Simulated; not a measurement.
# O, PBE: a self-consistent calculation at fixed positions

Program: an electronic-structure code (development build), plane waves with its own PAW datasets. The system is an isolated atom, molecule or cluster in a periodic box.

## Input

Lengths are in Å, energies in eV and positions fractional. Keys for the starting density, mixing and convergence are left out.

```yaml
crystal:
  lattice:
    - [9.181917, 0.0, 0.0]
    - [0.0, 10.413359, 0.0]
    - [0.0, 0.0, 8.273398]
  atoms:
    - { symbol: O, position: [0.898113, 0.415127, 0.794152] }
kpoints:
  mp_grid: { grid: [1, 1, 1], shift: [0.0, 0.0, 0.0] }
magnetization:
  spin_polarized: false
scf:
  occupations: { method: fermi_dirac }
  lower_state_search: "off"
hamiltonian:
  pseudopotentials: { kind: paw }
  xc: pbe
basis:
  ecutwfc: 420
```

## Result

- Free energy: -560.3392 eV per cell, -560.3392 eV per atom (its zero depends on the PAW datasets)
- Energy extrapolated to zero smearing: -560.1482 eV per cell
- Valence electrons: 6
- k-points at the start of the run: 1
- Spin: not polarised

Electrons near each atom are the smooth valence density's integral over a sphere (radii in Å: O 0.95). The spheres may overlap, only waves up to 11 Å⁻¹ are summed, and the values aren't ionic charges.

| Atom | Electrons |
|---|---|
| O 1 | 5.00 |

Long-wave Fourier components of the smooth valence density, as its integral over the cell times exp(-iG·r), in electrons:

| h k l | d, Å | Re | Im |
|---|---|---|---|
| 0 1 0 | 10.413 | -5.00 | -2.95 |
| 1 0 0 | 9.182 | 4.61 | 3.44 |
| 0 0 1 | 8.273 | 1.56 | 5.48 |
| 1 1 0 | 6.887 | -2.16 | -5.14 |
| 1 -1 0 | 6.887 | -5.54 | -0.59 |
| 0 1 1 | 6.478 | 1.40 | -5.34 |
| 0 1 -1 | 6.478 | -4.00 | 3.80 |
| 1 0 1 | 6.146 | -1.94 | 5.11 |
| 1 0 -1 | 6.146 | 4.34 | -3.32 |
| 1 1 1 | 5.293 | 4.14 | -3.31 |
| 1 1 -1 | 5.293 | -5.26 | 0.63 |
| 1 -1 1 | 5.293 | -0.90 | -5.22 |
| 1 -1 -1 | 5.293 | -1.99 | 4.91 |
| 0 2 0 | 5.207 | 2.55 | 4.62 |

This state isn't known to be the ground state.
